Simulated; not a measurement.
# RuPb2O4Br, r2SCAN with spin-orbit coupling: a self-consistent calculation at fixed positions

Program: an electronic-structure code (development build), plane waves with its own PAW datasets. The cell is a known structure type with other elements put in, at an estimated volume. It was generated, and needn't be a real material.

## Input

Lengths are in Å, energies in eV and positions fractional. Keys for the starting density, mixing and convergence are left out.

```yaml
crystal:
  lattice:
    - [3.715972, 0.0, 0.0]
    - [0.0, 3.715972, 0.0]
    - [0.0, 0.0, 8.823595]
  atoms:
    - { symbol: Ru, position: [0.0, 0.0, 0.0] }
    - { symbol: Pb, position: [0.5, 0.5, 0.7293] }
    - { symbol: Pb, position: [0.5, 0.5, 0.2707] }
    - { symbol: O, position: [0.5, 0.0, 0.854] }
    - { symbol: O, position: [0.0, 0.5, 0.854] }
    - { symbol: O, position: [0.5, 0.0, 0.146] }
    - { symbol: O, position: [0.0, 0.5, 0.146] }
    - { symbol: Br, position: [0.0, 0.0, 0.5] }
kpoints:
  mp_grid: { grid: [5, 5, 2], shift: [0.5, 0.5, 0.5] }
magnetization:
  noncollinear: true
  spin_orbit: true
scf:
  occupations: { method: fermi_dirac, width: 0.0342 }
hamiltonian:
  pseudopotentials: { kind: paw_fr }
  xc: r2scan
basis:
  ecutwfc: 500
```

## Result

- Free energy: -34717.9556 eV per cell, -4339.7444 eV per atom (its zero depends on the PAW datasets)
- Energy extrapolated to zero smearing: -34717.9443 eV per cell
- Valence electrons: 75
- k-points at the start of the run: 6
- Spin: spinor wavefunctions, with every site's spin moment under 0.01 μB

Electrons near each atom are the smooth valence density's integral over a sphere (radii in Å: Ru 1.40, Pb 1.40, O 0.95, Br 1.40). The spheres may overlap, only waves up to 11 Å⁻¹ are summed, and the values aren't ionic charges.

| Atom | Electrons |
|---|---|
| Ru 1 | 14.66 |
| Pb 2 | 12.21 |
| Pb 3 | 12.21 |
| O 4 | 5.67 |
| O 5 | 5.67 |
| O 6 | 5.67 |
| O 7 | 5.67 |
| Br 8 | 6.06 |

Long-wave Fourier components of the smooth valence density, as its integral over the cell times exp(-iG·r), in electrons:

| h k l | d, Å | Re | Im |
|---|---|---|---|
| 0 0 1 | 8.824 | 19.3 | 0.00 |
| 0 0 2 | 4.412 | -7.93 | 0.00 |
| 0 1 0 | 3.716 | -2.99 | 0.00 |
| 1 0 0 | 3.716 | -2.99 | 0.00 |
| 0 1 1 | 3.425 | 9.28 | 0.00 |
| 0 1 -1 | 3.425 | 9.28 | 0.00 |
| 1 0 1 | 3.425 | 9.28 | 0.00 |
| 1 0 -1 | 3.425 | 9.28 | 0.00 |
| 0 0 3 | 2.941 | -3.96 | 0.00 |
| 0 1 2 | 2.842 | 25.2 | 0.00 |
| 0 1 -2 | 2.842 | 25.2 | 0.00 |
| 1 0 2 | 2.842 | 25.2 | 0.00 |
| 1 0 -2 | 2.842 | 25.2 | 0.00 |
| 1 1 0 | 2.628 | 7.21 | 0.00 |

This state isn't known to be the ground state.
